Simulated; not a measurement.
# AuNaBa4O8, RPBE: a self-consistent calculation at fixed positions

Program: an electronic-structure code (development build), plane waves with its own PAW datasets. The cell is strained, with displaced atoms. It was generated, and needn't be a real material.

## Input

Lengths are in Å, energies in eV and positions fractional. Keys for the starting density, mixing and convergence are left out.

```yaml
crystal:
  lattice:
    - [0.015862, 5.950885, 0.015961]
    - [6.002103, 0.015862, 0.025437]
    - [2.976021, 2.962691, -7.748969]
  atoms:
    - { symbol: Au, position: [0.991545, 0.98592, 0.008181] }
    - { symbol: Na, position: [0.482699, 0.510301, 0.998277] }
    - { symbol: Ba, position: [0.610109, 0.139271, 0.779904] }
    - { symbol: Ba, position: [0.151497, 0.633137, 0.770003] }
    - { symbol: Ba, position: [0.373026, 0.881932, 0.22964] }
    - { symbol: Ba, position: [0.899985, 0.345603, 0.257519] }
    - { symbol: O, position: [0.295015, 0.315511, 0.295101] }
    - { symbol: O, position: [0.599702, 0.647192, 0.713058] }
    - { symbol: O, position: [0.263274, 0.266893, 0.48664] }
    - { symbol: O, position: [0.713455, 0.72572, 0.511954] }
    - { symbol: O, position: [0.230881, 0.192707, 0.99686] }
    - { symbol: O, position: [0.220964, 0.761911, 0.013706] }
    - { symbol: O, position: [0.702209, 0.750564, 0.008858] }
    - { symbol: O, position: [0.7572, 0.209804, 0.98556] }
kpoints:
  mp_grid: { grid: [3, 3, 3], shift: [0.0, 0.5, 0.5] }
magnetization:
  spin_polarized: false
scf:
  occupations: { method: fermi_dirac }
  lower_state_search: "off"
hamiltonian:
  pseudopotentials: { kind: paw }
  xc: rpbe
total_charge: 2
basis:
  ecutwfc: 420
```

## Result

- Free energy: -43058.7145 eV per cell, -3075.6225 eV per atom (its zero depends on the PAW datasets)
- Energy extrapolated to zero smearing: -43058.4846 eV per cell
- Valence electrons: 114
- k-points at the start of the run: 14
- Spin: not polarised

Electrons near each atom are the smooth valence density's integral over a sphere (radii in Å: Au 1.40, Na 1.40, Ba 1.40, O 0.95). The spheres may overlap, only waves up to 11 Å⁻¹ are summed, and the values aren't ionic charges.

| Atom | Electrons |
|---|---|
| Au 1 | 18.49 |
| Na 2 | 8.73 |
| Ba 3 | 7.40 |
| Ba 4 | 7.33 |
| Ba 5 | 7.36 |
| Ba 6 | 7.31 |
| O 7 | 5.51 |
| O 8 | 5.49 |
| O 9 | 5.39 |
| O 10 | 5.38 |
| O 11 | 5.73 |
| O 12 | 5.68 |
| O 13 | 5.54 |
| O 14 | 5.65 |

Long-wave Fourier components of the smooth valence density, as its integral over the cell times exp(-iG·r), in electrons:

| h k l | d, Å | Re | Im |
|---|---|---|---|
| 0 0 1 | 7.769 | 38.1 | -1.08 |
| 0 1 0 | 5.615 | 5.95 | 0.65 |
| 0 1 1 | 5.583 | 6.29 | 0.15 |
| 1 0 0 | 5.567 | -0.06 | -4.37 |
| 1 0 1 | 5.547 | 0.81 | -5.77 |
| 1 1 1 | 4.237 | 20.1 | 7.23 |
| 1 -1 0 | 4.215 | 20.6 | 5.18 |
| 0 1 -1 | 3.938 | 21.9 | 5.76 |
| 1 0 -1 | 3.917 | 17.3 | 5.07 |
| 0 1 2 | 3.905 | 22.7 | 1.41 |
| 1 0 2 | 3.897 | 13.3 | 2.96 |
| 0 0 2 | 3.885 | 23.2 | 1.25 |
| 1 1 0 | 3.735 | 9.07 | -2.83 |
| 1 -1 1 | 3.708 | 7.08 | -1.02 |

This state isn't known to be the ground state.
